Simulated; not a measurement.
# FeSi2Se4, revPBE: a self-consistent calculation at fixed positions

Program: an electronic-structure code (development build), plane waves with its own PAW datasets. The cell is a known structure type with other elements put in, at an estimated volume. It was generated, and needn't be a real material.

## Input

Lengths are in Å, energies in eV and positions fractional. Keys for the starting density, mixing and convergence are left out.

```yaml
crystal:
  lattice:
    - [3.774054, 0.0, 0.0]
    - [-1.887027, 3.26843, 0.0]
    - [0.0, 0.0, 12.452106]
  atoms:
    - { symbol: Fe, position: [0.0, 0.0, 0.5] }
    - { symbol: Si, position: [0.3333, 0.6667, 0.2092] }
    - { symbol: Si, position: [0.6667, 0.3333, 0.7908] }
    - { symbol: Se, position: [0.3333, 0.6667, 0.8694] }
    - { symbol: Se, position: [0.6667, 0.3333, 0.1306] }
    - { symbol: Se, position: [0.3333, 0.6667, 0.3927] }
    - { symbol: Se, position: [0.6667, 0.3333, 0.6073] }
kpoints:
  mp_grid: { grid: [6, 6, 2], shift: [0.0, 0.0, 0.5] }
magnetization:
  spin_polarized: false
scf:
  occupations: { method: gaussian, width: 0.0469 }
  lower_state_search: "off"
hamiltonian:
  pseudopotentials: { kind: paw }
  xc: revpbe
basis:
  ecutwfc: 420
```

## Result

- Free energy: -27652.6044 eV per cell, -3950.3721 eV per atom (its zero depends on the PAW datasets)
- Energy extrapolated to zero smearing: -27652.5976 eV per cell
- Valence electrons: 88
- k-points at the start of the run: 21
- Spin: not polarised

Electrons near each atom are the smooth valence density's integral over a sphere (radii in Å: Fe 1.40, Si 1.40, Se 1.40). The spheres may overlap, only waves up to 11 Å⁻¹ are summed, and the values aren't ionic charges.

| Atom | Electrons |
|---|---|
| Fe 1 | 15.54 |
| Si 2 | 3.47 |
| Si 3 | 3.47 |
| Se 4 | 15.15 |
| Se 5 | 15.15 |
| Se 6 | 15.13 |
| Se 7 | 15.13 |

Long-wave Fourier components of the smooth valence density, as its integral over the cell times exp(-iG·r), in electrons:

| h k l | d, Å | Re | Im |
|---|---|---|---|
| 0 0 1 | 12.452 | -16.9 | 0.00 |
| 0 0 2 | 6.226 | 14.0 | 0.00 |
| 0 0 3 | 4.151 | -24.6 | 0.00 |
| 0 1 0 | 3.268 | -12.2 | 0.00 |
| 1 0 0 | 3.268 | -12.2 | 0.00 |
| 1 -1 0 | 3.268 | -12.2 | 0.00 |
| 0 1 1 | 3.161 | -11.1 | 0.00 |
| 0 1 -1 | 3.161 | -10.8 | 0.00 |
| 1 0 1 | 3.161 | -10.8 | 0.00 |
| 1 0 -1 | 3.161 | -11.1 | 0.00 |
| 1 -1 1 | 3.161 | -11.1 | 0.00 |
| 1 -1 -1 | 3.161 | -10.8 | 0.00 |
| 0 0 4 | 3.113 | -29.4 | 0.00 |
| 0 1 2 | 2.894 | -25.0 | 0.00 |

This state isn't known to be the ground state.
